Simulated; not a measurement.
# La4Sb4Au4, a composed functional: a self-consistent calculation at fixed positions

Program: an electronic-structure code (development build), plane waves with its own PAW datasets. The cell is strained, with displaced atoms. It was generated, and needn't be a real material.

## Input

Lengths are in Å, energies in eV and positions fractional. Keys for the starting density, mixing and convergence are left out.

```yaml
crystal:
  lattice:
    - [2.249326, 4.019407, 0.026438]
    - [-2.273974, 4.033632, 0.00363]
    - [0.082763, 0.062995, 16.656358]
  atoms:
    - { symbol: La, position: [0.998906, 0.99938, 0.008498] }
    - { symbol: La, position: [0.988528, 0.979034, 0.500459] }
    - { symbol: Sb, position: [0.339008, 0.338431, 0.104281] }
    - { symbol: Sb, position: [0.630488, 0.690176, 0.621319] }
    - { symbol: Sb, position: [0.330912, 0.342909, 0.383194] }
    - { symbol: Sb, position: [0.692562, 0.666592, 0.898944] }
    - { symbol: Au, position: [0.307751, 0.345925, 0.669379] }
    - { symbol: Au, position: [0.666993, 0.684847, 0.156015] }
    - { symbol: Au, position: [0.365288, 0.308015, 0.835772] }
    - { symbol: Au, position: [0.665863, 0.689516, 0.342985] }
    - { symbol: La, position: [0.971754, 0.998796, 0.247127] }
    - { symbol: La, position: [0.012522, 0.003599, 0.742615] }
kpoints:
  mp_grid: { grid: [5, 5, 1], shift: [0.5, 0.5, 0.0] }
magnetization:
  spin_polarized: false
scf:
  occupations: { method: cold, width: 0.1093 }
  lower_state_search: "off"
hamiltonian:
  pseudopotentials: { kind: paw }
  xc: { exchange: r2scan, correlation: pbesol }
basis:
  ecutwfc: 500
```

## Result

- Free energy: -103854.9328 eV per cell, -8654.5777 eV per atom (its zero depends on the PAW datasets)
- Energy extrapolated to zero smearing: -103854.9328 eV per cell
- Valence electrons: 180
- k-points at the start of the run: 13
- Spin: not polarised

Electrons near each atom are the smooth valence density's integral over a sphere (radii in Å: La 1.40, Sb 1.40, Au 1.40). The spheres may overlap, only waves up to 11 Å⁻¹ are summed, and the values aren't ionic charges.

| Atom | Electrons |
|---|---|
| La 1 | 8.25 |
| La 2 | 8.15 |
| Sb 3 | 13.37 |
| Sb 4 | 13.35 |
| Sb 5 | 13.33 |
| Sb 6 | 13.26 |
| Au 7 | 18.13 |
| Au 8 | 18.03 |
| Au 9 | 17.99 |
| Au 10 | 18.04 |
| La 11 | 8.26 |
| La 12 | 8.33 |

Long-wave Fourier components of the smooth valence density, as its integral over the cell times exp(-iG·r), in electrons:

| h k l | d, Å | Re | Im |
|---|---|---|---|
| 0 0 1 | 16.655 | 2.27 | 0.81 |
| 0 0 2 | 8.328 | -21.9 | -1.96 |
| 0 0 3 | 5.552 | 7.35 | -7.79 |
| 0 0 4 | 4.164 | -51.2 | 2.93 |
| 1 1 0 | 4.026 | -30.5 | 4.64 |
| 0 1 0 | 3.954 | -22.1 | 3.25 |
| 1 0 0 | 3.933 | -28.0 | 1.15 |
| 1 1 1 | 3.920 | -15.8 | 0.87 |
| 1 1 -1 | 3.907 | 12.6 | 0.11 |
| 0 1 -1 | 3.852 | -20.0 | -1.16 |
| 0 1 1 | 3.843 | 18.8 | -3.25 |
| 1 0 1 | 3.838 | 18.4 | 1.73 |
| 1 0 -1 | 3.817 | -20.0 | 4.04 |
| 1 1 2 | 3.636 | 6.27 | -4.63 |

This state isn't known to be the ground state.
